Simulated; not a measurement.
# Ba4C2, a composed functional: a self-consistent calculation at fixed positions

Program: an electronic-structure code (development build), plane waves with its own PAW datasets. The cell is a known structure type with other elements put in, at an estimated volume. It was generated, and needn't be a real material.

## Input

Lengths are in Å, energies in eV and positions fractional. Keys for the starting density, mixing and convergence are left out.

```yaml
crystal:
  lattice:
    - [0.0, 4.869025, 0.0]
    - [4.869025, 0.0, 0.0]
    - [2.434513, 2.434513, -8.238429]
  atoms:
    - { symbol: Ba, position: [0.5, 0.0, 0.0] }
    - { symbol: Ba, position: [0.0, 0.5, 0.0] }
    - { symbol: Ba, position: [0.325, 0.325, 0.35] }
    - { symbol: Ba, position: [0.675, 0.675, 0.65] }
    - { symbol: C, position: [0.136, 0.136, 0.728] }
    - { symbol: C, position: [0.864, 0.864, 0.272] }
kpoints:
  mp_grid: { grid: [3, 3, 1], shift: [0, 0, 0] }
magnetization:
  spin_polarized: false
scf:
  occupations: { method: gaussian, width: 0.0102 }
hamiltonian:
  pseudopotentials: { kind: paw }
  xc: { exchange: pbe, correlation: pbe, exx: { coeff: 0.417 } }
basis:
  ecutwfc: 420
```

## Result

The hybrid ran on the mesh above. Its free energy and density were then corrected to a 4×4×3 mesh, by adding the change that a PBE run showed between the two meshes.

- Free energy: -24317.5690 eV per cell, -4052.9282 eV per atom (its zero depends on the PAW datasets)
- Valence electrons: 48
- k-points at the start of the run: 4
- Spin: not polarised

Electrons near each atom are the smooth valence density's integral over a sphere (radii in Å: Ba 1.40, C 1.06). The spheres may overlap, only waves up to 11 Å⁻¹ are summed, and the values aren't ionic charges.

| Atom | Electrons |
|---|---|
| Ba 1 | 7.42 |
| Ba 2 | 7.42 |
| Ba 3 | 7.33 |
| Ba 4 | 7.33 |
| C 5 | 3.17 |
| C 6 | 3.17 |

Long-wave Fourier components of the smooth valence density, as its integral over the cell times exp(-iG·r), in electrons:

| h k l | d, Å | Re | Im |
|---|---|---|---|
| 0 0 1 | 8.238 | 5.87 | 0.00 |
| 0 1 0 | 4.669 | -0.92 | 0.00 |
| 0 1 1 | 4.669 | -0.89 | 0.00 |
| 1 0 0 | 4.669 | -0.92 | 0.00 |
| 1 0 1 | 4.669 | -0.89 | 0.00 |
| 0 0 2 | 4.119 | 1.00 | 0.00 |
| 0 1 -1 | 3.643 | 4.14 | 0.00 |
| 1 0 2 | 3.643 | 4.06 | 0.00 |
| 1 0 -1 | 3.643 | 4.14 | 0.00 |
| 0 1 2 | 3.643 | 4.06 | 0.00 |
| 1 1 1 | 3.443 | 5.55 | 0.00 |
| 1 -1 0 | 3.443 | 5.59 | 0.00 |
| 1 1 0 | 3.177 | -12.5 | 0.00 |
| 1 1 2 | 3.177 | -12.4 | 0.00 |

This state isn't known to be the ground state.
